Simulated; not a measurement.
# C2SH4, BLYP: a self-consistent calculation at fixed positions

Program: an electronic-structure code (development build), plane waves with its own PAW datasets. The system is an isolated atom, molecule or cluster in a periodic box.

## Input

Lengths are in Å, energies in eV and positions fractional. Keys for the starting density, mixing and convergence are left out.

```yaml
crystal:
  lattice:
    - [11.782184, 0.0, 0.0]
    - [0.0, 13.554761, 0.0]
    - [0.0, 0.0, 14.301067]
  atoms:
    - { symbol: C, position: [0.483387838, 0.542648312, 0.553873478] }
    - { symbol: C, position: [0.497707657, 0.449975816, 0.53483767] }
    - { symbol: S, position: [0.544016236, 0.401162953, 0.424345609] }
    - { symbol: H, position: [0.455983764, 0.567564537, 0.62432982] }
    - { symbol: H, position: [0.491177311, 0.603645937, 0.506548142] }
    - { symbol: H, position: [0.483351644, 0.396354063, 0.599760668] }
    - { symbol: H, position: [0.467712398, 0.463145069, 0.37567018] }
kpoints:
  mp_grid: { grid: [1, 1, 1], shift: [0.0, 0.0, 0.0] }
magnetization:
  spin_polarized: false
scf:
  occupations: { method: fermi_dirac }
  lower_state_search: "off"
hamiltonian:
  pseudopotentials: { kind: paw }
  xc: blyp
total_charge: -1
basis:
  ecutwfc: 420
```

## Result

- Free energy: -1474.4835 eV per cell, -210.6405 eV per atom (its zero depends on the PAW datasets)
- Energy extrapolated to zero smearing: -1474.3866 eV per cell
- Valence electrons: 19
- k-points at the start of the run: 1
- Spin: not polarised

Electrons near each atom are the smooth valence density's integral over a sphere (radii in Å: C 1.06, S 1.32, H 0.66). The spheres may overlap, only waves up to 11 Å⁻¹ are summed, and the values aren't ionic charges.

| Atom | Electrons |
|---|---|
| C 1 | 4.66 |
| C 2 | 4.46 |
| S 3 | 5.58 |
| H 4 | 0.85 |
| H 5 | 0.89 |
| H 6 | 0.76 |
| H 7 | 0.71 |

Long-wave Fourier components of the smooth valence density, as its integral over the cell times exp(-iG·r), in electrons:

| h k l | d, Å | Re | Im |
|---|---|---|---|
| 0 0 1 | 14.301 | -15.8 | 0.08 |
| 0 1 0 | 13.555 | -15.6 | -3.36 |
| 1 0 0 | 11.782 | -17.1 | 0.43 |
| 0 1 1 | 9.838 | 12.2 | 2.68 |
| 0 1 -1 | 9.838 | 15.6 | 3.21 |
| 1 0 1 | 9.094 | 16.0 | -0.65 |
| 1 0 -1 | 9.094 | 14.2 | -0.34 |
| 1 1 0 | 8.892 | 15.8 | 2.88 |
| 1 -1 0 | 8.892 | 13.7 | -3.37 |
| 1 1 1 | 7.552 | -13.0 | -2.23 |
| 1 1 -1 | 7.552 | -14.7 | -2.54 |
| 1 -1 1 | 7.552 | -14.4 | 3.63 |
| 1 -1 -1 | 7.552 | -9.81 | 2.19 |
| 0 0 2 | 7.151 | 10.5 | -0.43 |

This state isn't known to be the ground state.
